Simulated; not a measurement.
# Te2, PBE: a self-consistent calculation at fixed positions

Program: an electronic-structure code (development build), plane waves with its own PAW datasets. The system is an isolated atom, molecule or cluster in a periodic box.

## Input

Lengths are in Å, energies in eV and positions fractional. Keys for the starting density, mixing and convergence are left out.

```yaml
crystal:
  lattice:
    - [11.926126, 0.0, 0.0]
    - [0.0, 8.3796, 0.0]
    - [0.0, 0.0, 6.239062]
  atoms:
    - { symbol: Te, position: [0.611676, 0.803716, 0.581198] }
    - { symbol: Te, position: [0.796008, 0.442918, 0.43512] }
kpoints:
  mp_grid: { grid: [1, 1, 1], shift: [0.0, 0.0, 0.0] }
magnetization:
  spin_polarized: false
scf:
  occupations: { method: fermi_dirac }
  lower_state_search: "off"
hamiltonian:
  pseudopotentials: { kind: paw }
  xc: pbe
basis:
  ecutwfc: 420
```

## Result

- Free energy: -13955.3669 eV per cell, -6977.6834 eV per atom (its zero depends on the PAW datasets)
- Energy extrapolated to zero smearing: -13955.1765 eV per cell
- Valence electrons: 32
- k-points at the start of the run: 1
- Spin: not polarised

Electrons near each atom are the smooth valence density's integral over a sphere (radii in Å: Te 1.40). The spheres may overlap, only waves up to 11 Å⁻¹ are summed, and the values aren't ionic charges.

| Atom | Electrons |
|---|---|
| Te 1 | 13.79 |
| Te 2 | 13.79 |

Long-wave Fourier components of the smooth valence density, as its integral over the cell times exp(-iG·r), in electrons:

| h k l | d, Å | Re | Im |
|---|---|---|---|
| 1 0 0 | 11.926 | -7.34 | 24.6 |
| 0 1 0 | 8.380 | -8.97 | 8.78 |
| 1 1 0 | 6.856 | -11.2 | -21.2 |
| 1 -1 0 | 6.856 | -3.38 | 1.87 |
| 0 0 1 | 6.239 | -24.7 | 1.27 |
| 2 0 0 | 5.963 | -9.18 | -6.01 |
| 1 0 1 | 5.528 | 6.22 | -25.6 |
| 1 0 -1 | 5.528 | 4.54 | -12.8 |
| 0 1 1 | 5.004 | -0.31 | 0.33 |
| 0 1 -1 | 5.004 | 15.0 | -13.2 |
| 2 1 0 | 4.859 | 24.6 | -4.85 |
| 2 -1 0 | 4.859 | -3.57 | -16.3 |
| 1 1 1 | 4.614 | 6.69 | 11.3 |
| 1 1 -1 | 4.614 | 10.3 | 22.2 |

This state isn't known to be the ground state.
